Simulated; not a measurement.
# Ba2Zn2SO2, PBE: a self-consistent calculation at fixed positions

Program: an electronic-structure code (development build), plane waves with its own PAW datasets. The cell is a crystal's, with a point defect. It was generated, and needn't be a real material.

## Input

Lengths are in Å, energies in eV and positions fractional. Keys for the starting density, mixing and convergence are left out.

```yaml
crystal:
  lattice:
    - [3.999105, 0.022991, 0.065856]
    - [1.962256, -6.550208, -0.056442]
    - [-0.101688, -0.085065, -6.098042]
  atoms:
    - { symbol: Ba, position: [0.392678, 0.226891, 0.729248] }
    - { symbol: Ba, position: [0.631547, 0.797906, 0.265032] }
    - { symbol: Zn, position: [0.138201, 0.79566, 0.747447] }
    - { symbol: Zn, position: [0.883957, 0.192848, 0.248118] }
    - { symbol: S, position: [0.718332, 0.615946, 0.743744] }
    - { symbol: O, position: [0.014015, 0.010261, 0.992078] }
    - { symbol: O, position: [0.963912, 0.000413, 0.499999] }
kpoints:
  mp_grid: { grid: [5, 3, 3], shift: [0.5, 0.0, 0.5] }
magnetization:
  spin_polarized: false
scf:
  occupations: { method: fermi_dirac }
  lower_state_search: "off"
hamiltonian:
  pseudopotentials: { kind: paw }
  xc: pbe
basis:
  ecutwfc: 420
```

## Result

- Free energy: -20580.0017 eV per cell, -2940.0002 eV per atom (its zero depends on the PAW datasets)
- Energy extrapolated to zero smearing: -20579.9873 eV per cell
- Valence electrons: 62
- k-points at the start of the run: 23
- Spin: not polarised

Electrons near each atom are the smooth valence density's integral over a sphere (radii in Å: Ba 1.40, Zn 1.40, S 1.32, O 0.95). The spheres may overlap, only waves up to 11 Å⁻¹ are summed, and the values aren't ionic charges.

| Atom | Electrons |
|---|---|
| Ba 1 | 7.34 |
| Ba 2 | 7.38 |
| Zn 3 | 11.55 |
| Zn 4 | 11.41 |
| S 5 | 5.41 |
| O 6 | 5.60 |
| O 7 | 5.65 |

Long-wave Fourier components of the smooth valence density, as its integral over the cell times exp(-iG·r), in electrons:

| h k l | d, Å | Re | Im |
|---|---|---|---|
| 0 1 0 | 6.559 | 17.9 | 2.86 |
| 0 0 1 | 6.094 | -1.87 | 5.12 |
| 0 1 1 | 4.527 | -10.7 | -4.92 |
| 0 1 -1 | 4.405 | 10.5 | 3.85 |
| 1 0 0 | 3.835 | 15.3 | 4.22 |
| 1 1 0 | 3.812 | 17.1 | -2.31 |
| 1 0 -1 | 3.305 | -14.3 | 0.18 |
| 0 2 0 | 3.280 | -11.3 | -3.36 |
| 1 1 -1 | 3.267 | 10.1 | -1.60 |
| 1 1 1 | 3.198 | -8.42 | -2.31 |
| 1 0 1 | 3.189 | 15.5 | -2.96 |
| 0 0 2 | 3.047 | -17.4 | -0.49 |
| 1 -1 0 | 2.966 | 6.82 | 0.07 |
| 1 2 0 | 2.935 | 11.5 | 0.29 |

This state isn't known to be the ground state.
